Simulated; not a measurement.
# Zn2Ag2, r2SCAN: a self-consistent calculation at fixed positions

Program: an electronic-structure code (development build), plane waves with its own PAW datasets. The cell is strained, with displaced atoms. It was generated, and needn't be a real material.

## Input

Lengths are in Å, energies in eV and positions fractional. Keys for the starting density, mixing and convergence are left out.

```yaml
crystal:
  lattice:
    - [3.135805, 0.000653, -3.165004]
    - [-0.003504, 3.121674, -0.004157]
    - [3.108934, -0.007661, 3.138132]
  atoms:
    - { symbol: Zn, position: [0.027573, 0.479506, 0.55775] }
    - { symbol: Zn, position: [0.498967, 0.486936, 0.018772] }
    - { symbol: Ag, position: [0.032723, 0.935597, 0.974338] }
    - { symbol: Ag, position: [0.542856, 0.951614, 0.457993] }
kpoints:
  mp_grid: { grid: [4, 6, 4], shift: [0.5, 0.5, 0.0] }
magnetization:
  spin_polarized: false
scf:
  occupations: { method: fermi_dirac, width: 0.1058 }
  lower_state_search: "off"
hamiltonian:
  pseudopotentials: { kind: paw }
  xc: r2scan
basis:
  ecutwfc: 500
```

## Result

- Free energy: -21858.7639 eV per cell, -5464.6910 eV per atom (its zero depends on the PAW datasets)
- Energy extrapolated to zero smearing: -21858.7425 eV per cell
- Valence electrons: 62
- k-points at the start of the run: 48
- Spin: not polarised

Electrons near each atom are the smooth valence density's integral over a sphere (radii in Å: Zn 1.40, Ag 1.40). The spheres may overlap, only waves up to 11 Å⁻¹ are summed, and the values aren't ionic charges.

| Atom | Electrons |
|---|---|
| Zn 1 | 11.48 |
| Zn 2 | 11.45 |
| Ag 3 | 18.31 |
| Ag 4 | 18.24 |

Long-wave Fourier components of the smooth valence density, as its integral over the cell times exp(-iG·r), in electrons:

| h k l | d, Å | Re | Im |
|---|---|---|---|
| 1 0 0 | 4.455 | 0.08 | -0.83 |
| 0 0 1 | 4.417 | 0.92 | 0.81 |
| 1 0 -1 | 3.151 | 6.34 | -14.1 |
| 1 0 1 | 3.122 | 10.0 | 4.76 |
| 0 1 0 | 3.122 | 7.19 | 7.23 |
| 1 1 0 | 2.557 | -0.23 | 2.82 |
| 1 -1 0 | 2.556 | 0.09 | 1.36 |
| 0 1 -1 | 2.554 | -1.08 | 4.31 |
| 0 1 1 | 2.545 | -0.21 | -1.51 |
| 2 0 0 | 2.228 | 30.4 | -11.0 |
| 1 1 -1 | 2.221 | 32.1 | 1.79 |
| 1 -1 -1 | 2.215 | 26.9 | -12.9 |
| 1 -1 1 | 2.210 | 29.7 | -12.6 |
| 0 0 2 | 2.209 | 29.0 | 1.57 |

This state isn't known to be the ground state.
